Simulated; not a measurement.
# Al4Ho2, a composed functional: a self-consistent calculation at fixed positions

Program: an electronic-structure code (development build), plane waves with its own PAW datasets. The cell is a known structure type with other elements put in, at an estimated volume. It was generated, and needn't be a real material.

## Input

Lengths are in Å, energies in eV and positions fractional. Keys for the starting density, mixing and convergence are left out.

```yaml
crystal:
  lattice:
    - [0.0, 3.917002, 3.917002]
    - [3.917002, 0.0, 3.917002]
    - [3.917002, 3.917002, 0.0]
  atoms:
    - { symbol: Al, position: [0.625, 0.625, 0.625] }
    - { symbol: Al, position: [0.125, 0.625, 0.625] }
    - { symbol: Al, position: [0.625, 0.625, 0.125] }
    - { symbol: Al, position: [0.625, 0.125, 0.625] }
    - { symbol: Ho, position: [0.0, 0.0, 0.0] }
    - { symbol: Ho, position: [0.25, 0.25, 0.25] }
kpoints:
  mp_grid: { grid: [2, 2, 2], shift: [0, 0, 0] }
magnetization:
  spin_polarized: false
scf:
  occupations: { method: fermi_dirac }
hamiltonian:
  pseudopotentials: { kind: paw }
  xc: { exchange: pbesol, correlation: pbesol, exx: { coeff: 0.125 } }
basis:
  ecutwfc: 420
```

## Result

The hybrid ran on the mesh above. Its free energy and density were then corrected to a 4×4×4 mesh, by adding the change that a PBEsol run showed between the two meshes.

- Free energy: -24546.0146 eV per cell, -4091.0024 eV per atom (its zero depends on the PAW datasets)
- Valence electrons: 54
- Spin: not polarised

Electrons near each atom are the smooth valence density's integral over a sphere (radii in Å: Al 1.40, Ho 1.40). The spheres may overlap, only waves up to 11 Å⁻¹ are summed, and the values aren't ionic charges.

| Atom | Electrons |
|---|---|
| Al 1 | 2.15 |
| Al 2 | 2.16 |
| Al 3 | 2.16 |
| Al 4 | 2.15 |
| Ho 5 | 18.98 |
| Ho 6 | 18.98 |

Long-wave Fourier components of the smooth valence density, as its integral over the cell times exp(-iG·r), in electrons:

| h k l | d, Å | Re | Im |
|---|---|---|---|
| 0 0 1 | 4.523 | 14.7 | -14.7 |
| 0 1 0 | 4.523 | 14.7 | -14.7 |
| 1 0 0 | 4.523 | 14.7 | -14.7 |
| 1 1 1 | 4.523 | 14.7 | 14.7 |
| 0 1 -1 | 2.770 | 25.4 | -0.03 |
| 1 0 -1 | 2.770 | 25.5 | 0.00 |
| 1 1 2 | 2.770 | 25.4 | -0.03 |
| 1 -1 0 | 2.770 | 25.4 | -0.03 |
| 1 2 1 | 2.770 | 25.5 | 0.00 |
| 2 1 1 | 2.770 | 25.4 | 0.03 |
| 0 1 2 | 2.362 | 11.3 | 11.2 |
| 0 2 1 | 2.362 | 11.3 | 11.3 |
| 1 0 2 | 2.362 | 11.2 | 11.2 |
| 1 1 -1 | 2.362 | 11.2 | -11.3 |

A later search on this cell and these settings reached a state 198 meV per atom lower, so the state above isn't the ground state.
